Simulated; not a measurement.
# Re2Ba4O12Ca2, a composed functional: a self-consistent calculation at fixed positions

Program: an electronic-structure code (development build), plane waves with its own PAW datasets. The cell is strained, with displaced atoms. It was generated, and needn't be a real material.

## Input

Lengths are in Å, energies in eV and positions fractional. Keys for the starting density, mixing and convergence are left out.

```yaml
crystal:
  lattice:
    - [-2.869238, 8.825268, 4.144881]
    - [5.940409, 0.089948, -0.04781]
    - [3.049134, 3.00729, -4.156643]
  atoms:
    - { symbol: Re, position: [0.978634, 0.013741, 0.960803] }
    - { symbol: Re, position: [0.507837, 0.993759, 0.471202] }
    - { symbol: Ba, position: [0.386376, 0.250099, 0.840598] }
    - { symbol: Ba, position: [0.901522, 0.275211, 0.343305] }
    - { symbol: Ba, position: [0.114235, 0.727067, 0.613236] }
    - { symbol: Ba, position: [0.621673, 0.719833, 0.135962] }
    - { symbol: O, position: [0.13572, 0.224459, 0.119828] }
    - { symbol: O, position: [0.632492, 0.221481, 0.650068] }
    - { symbol: O, position: [0.110203, 0.746997, 0.118949] }
    - { symbol: O, position: [0.612896, 0.768066, 0.607397] }
    - { symbol: O, position: [0.366596, 0.786555, 0.363603] }
    - { symbol: O, position: [0.872846, 0.792162, 0.857645] }
    - { symbol: O, position: [0.387481, 0.259251, 0.429883] }
    - { symbol: O, position: [0.90024, 0.256952, 0.892035] }
    - { symbol: O, position: [0.100512, 0.235933, 0.665306] }
    - { symbol: O, position: [0.622499, 0.255114, 0.16288] }
    - { symbol: O, position: [0.383112, 0.77955, 0.818585] }
    - { symbol: O, position: [0.876258, 0.784345, 0.343437] }
    - { symbol: Ca, position: [0.268593, 0.519384, 0.262674] }
    - { symbol: Ca, position: [0.736459, 0.497488, 0.768273] }
kpoints:
  mp_grid: { grid: [2, 4, 4], shift: [0.0, 0.0, 0.5] }
magnetization:
  spin_polarized: false
scf:
  occupations: { method: fermi_dirac, width: 0.1259 }
  lower_state_search: "off"
hamiltonian:
  pseudopotentials: { kind: paw }
  xc:
    exchange: { pbe: { weight: 1.0, kappa: 0.674, mu: 0.2423 } }
    correlation: pbesol
basis:
  ecutwfc: 420
```

## Result

- Free energy: -56236.0162 eV per cell, -2811.8008 eV per atom (its zero depends on the PAW datasets)
- Energy extrapolated to zero smearing: -56235.7793 eV per cell
- Valence electrons: 162
- k-points at the start of the run: 16
- Spin: not polarised

Electrons near each atom are the smooth valence density's integral over a sphere (radii in Å: Re 1.40, Ba 1.40, O 0.95, Ca 1.40). The spheres may overlap, only waves up to 11 Å⁻¹ are summed, and the values aren't ionic charges.

| Atom | Electrons |
|---|---|
| Re 1 | 15.16 |
| Re 2 | 14.63 |
| Ba 3 | 7.43 |
| Ba 4 | 7.41 |
| Ba 5 | 7.38 |
| Ba 6 | 7.40 |
| O 7 | 5.58 |
| O 8 | 5.62 |
| O 9 | 5.63 |
| O 10 | 5.81 |
| O 11 | 5.74 |
| O 12 | 5.78 |
| O 13 | 5.70 |
| O 14 | 5.90 |
| O 15 | 5.86 |
| O 16 | 5.86 |
| O 17 | 5.67 |
| O 18 | 5.66 |
| Ca 19 | 9.07 |
| Ca 20 | 9.03 |

Long-wave Fourier components of the smooth valence density, as the integral over the cell of the density times exp(-iG·r), in electrons:

| h k l | d, Å | Re | Im |
|---|---|---|---|
| 1 0 0 | 9.609 | -0.41 | 2.32 |
| 0 1 1 | 5.132 | 2.89 | -0.14 |
| 0 0 1 | 4.995 | -1.72 | 2.02 |
| 1 -1 0 | 4.978 | 0.38 | 3.72 |
| 1 -1 -1 | 4.859 | 12.7 | -4.59 |
| 1 0 1 | 4.812 | 14.2 | 6.50 |
| 2 0 0 | 4.805 | 16.0 | 2.00 |
| 0 1 0 | 4.784 | 11.1 | -0.23 |
| 1 1 1 | 4.255 | 32.5 | -2.96 |
| 1 0 -1 | 4.129 | 35.5 | 1.10 |
| 2 -1 0 | 4.128 | 32.8 | 7.93 |
| 2 0 1 | 3.837 | -1.48 | 3.76 |
| 2 -1 -1 | 3.823 | 3.79 | 3.42 |
| 1 1 0 | 3.816 | 1.50 | -0.27 |

This state isn't known to be the ground state.
